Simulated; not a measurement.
# NaSe2Cr, PBE: a self-consistent calculation at fixed positions

Program: an electronic-structure code (development build), plane waves with its own PAW datasets. The cell is a crystal's, with a point defect. It was generated, and needn't be a real material.

## Input

Lengths are in Å, energies in eV and positions fractional. Keys for the starting density, mixing and convergence are left out.

```yaml
crystal:
  lattice:
    - [1.868086, 3.196248, 0.023783]
    - [-1.900125, 3.214746, 0.060422]
    - [-0.055541, -2.049131, 6.639111]
  atoms:
    - { symbol: Na, position: [0.495846, 0.441334, 0.512203] }
    - { symbol: Se, position: [0.030657, 0.972036, 0.98437] }
    - { symbol: Se, position: [0.311176, 0.241434, 0.816724] }
    - { symbol: Cr, position: [0.75124, 0.703287, 0.228328] }
kpoints:
  mp_grid: { grid: [6, 6, 3], shift: [0.5, 0.0, 0.5] }
magnetization:
  spin_polarized: false
scf:
  occupations: { method: fermi_dirac }
  lower_state_search: "off"
hamiltonian:
  pseudopotentials: { kind: paw }
  xc: pbe
basis:
  ecutwfc: 420
```

## Result

- Free energy: -15797.2518 eV per cell, -3949.3129 eV per atom (its zero depends on the PAW datasets)
- Energy extrapolated to zero smearing: -15797.1203 eV per cell
- Valence electrons: 55
- k-points at the start of the run: 54
- Spin: not polarised

Electrons near each atom are the smooth valence density's integral over a sphere (radii in Å: Na 1.40, Se 1.40, Cr 1.40). The spheres may overlap, only waves up to 11 Å⁻¹ are summed, and the values aren't ionic charges.

| Atom | Electrons |
|---|---|
| Na 1 | 8.43 |
| Se 2 | 15.23 |
| Se 3 | 15.21 |
| Cr 4 | 12.93 |

Long-wave Fourier components of the smooth valence density, as the integral over the cell of the density times exp(-iG·r), in electrons:

| h k l | d, Å | Re | Im |
|---|---|---|---|
| 0 0 1 | 6.665 | 13.9 | 2.78 |
| 0 0 2 | 3.332 | 0.78 | 6.98 |
| 0 1 0 | 3.235 | 2.52 | -2.49 |
| 1 0 0 | 3.191 | 0.03 | -3.11 |
| 1 1 -1 | 3.151 | 5.46 | -2.69 |
| 1 0 -1 | 3.081 | -3.23 | -1.42 |
| 1 1 0 | 3.075 | -2.37 | 3.23 |
| 0 1 -1 | 3.074 | -2.20 | -2.72 |
| 0 1 1 | 2.770 | 33.6 | 4.70 |
| 1 0 1 | 2.711 | 32.1 | -7.39 |
| 1 1 -2 | 2.666 | 32.5 | 6.04 |
| 1 1 1 | 2.533 | -6.28 | -0.68 |
| 1 0 -2 | 2.519 | -3.70 | -4.02 |
| 0 1 -2 | 2.491 | -3.08 | -5.43 |

This state isn't known to be the ground state. Spin polarisation was switched off, and a magnetic state may lie much lower.
